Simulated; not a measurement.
# Ru2Zn6, a composed functional: a self-consistent calculation at fixed positions

Program: an electronic-structure code (development build), plane waves with its own PAW datasets. The cell matches entry 7007706 of the Crystallography Open Database, at 0.995 times its volume per atom.

## Input

Lengths are in Å, energies in eV and positions fractional. Keys for the starting density, mixing and convergence are left out.

```yaml
crystal:
  lattice:
    - [-1.88073436, 1.88073436, 7.76001318]
    - [1.88073436, -1.88073436, 7.76001318]
    - [1.88073436, 1.88073436, -7.76001318]
  atoms:
    - { symbol: Ru, position: [0.11755, 0.11755, 0.0] }
    - { symbol: Ru, position: [0.88245, 0.88245, 0.0] }
    - { symbol: Zn, position: [0.5, 0.0, 0.5] }
    - { symbol: Zn, position: [0.0, 0.5, 0.5] }
    - { symbol: Zn, position: [0.75, 0.25, 0.5] }
    - { symbol: Zn, position: [0.25, 0.75, 0.5] }
    - { symbol: Zn, position: [0.62872, 0.62872, 0.0] }
    - { symbol: Zn, position: [0.37128, 0.37128, 0.0] }
kpoints:
  mp_grid: { grid: [5, 5, 7], shift: [0.5, 0.5, 0.5] }
magnetization:
  spin_polarized: false
scf:
  occupations: { method: fermi_dirac, width: 0.04 }
  lower_state_search: "off"
hamiltonian:
  pseudopotentials: { kind: paw }
  xc: { exchange: r2scan, correlation: pbe }
basis:
  ecutwfc: 500
```

## Result

- Free energy: -31732.0852 eV per cell, -3966.5107 eV per atom (its zero depends on the PAW datasets)
- Energy extrapolated to zero smearing: -31732.0755 eV per cell
- Valence electrons: 104
- k-points at the start of the run: 54
- Spin: not polarised

Electrons near each atom are the smooth valence density's integral over a sphere (radii in Å: Ru 1.40, Zn 1.40). The spheres may overlap, only waves up to 11 Å⁻¹ are summed, and the values aren't ionic charges.

| Atom | Electrons |
|---|---|
| Ru 1 | 15.21 |
| Ru 2 | 15.21 |
| Zn 3 | 11.63 |
| Zn 4 | 11.63 |
| Zn 5 | 11.51 |
| Zn 6 | 11.51 |
| Zn 7 | 11.54 |
| Zn 8 | 11.54 |

Long-wave Fourier components of the smooth valence density, as the integral over the cell of the density times exp(-iG·r), in electrons:

| h k l | d, Å | Re | Im |
|---|---|---|---|
| 1 1 -1 | 7.760 | 1.68 | 0.00 |
| 2 2 -2 | 3.880 | -3.99 | 0.00 |
| 0 1 0 | 3.656 | 3.97 | 0.00 |
| 0 1 -1 | 3.656 | 3.97 | 0.00 |
| 1 0 0 | 3.656 | 3.97 | 0.00 |
| 1 0 -1 | 3.656 | 3.97 | 0.00 |
| 1 2 -2 | 3.042 | 1.06 | 0.00 |
| 1 2 -1 | 3.042 | 1.06 | 0.00 |
| 2 1 -2 | 3.042 | 1.06 | 0.00 |
| 2 1 -1 | 3.042 | 1.06 | 0.00 |
| 0 0 1 | 2.660 | 1.33 | 0.00 |
| 1 -1 0 | 2.660 | 1.33 | 0.00 |
| 3 3 -3 | 2.587 | -2.49 | 0.00 |
| 0 2 -1 | 2.516 | 0.75 | 0.00 |

This state isn't known to be the ground state.
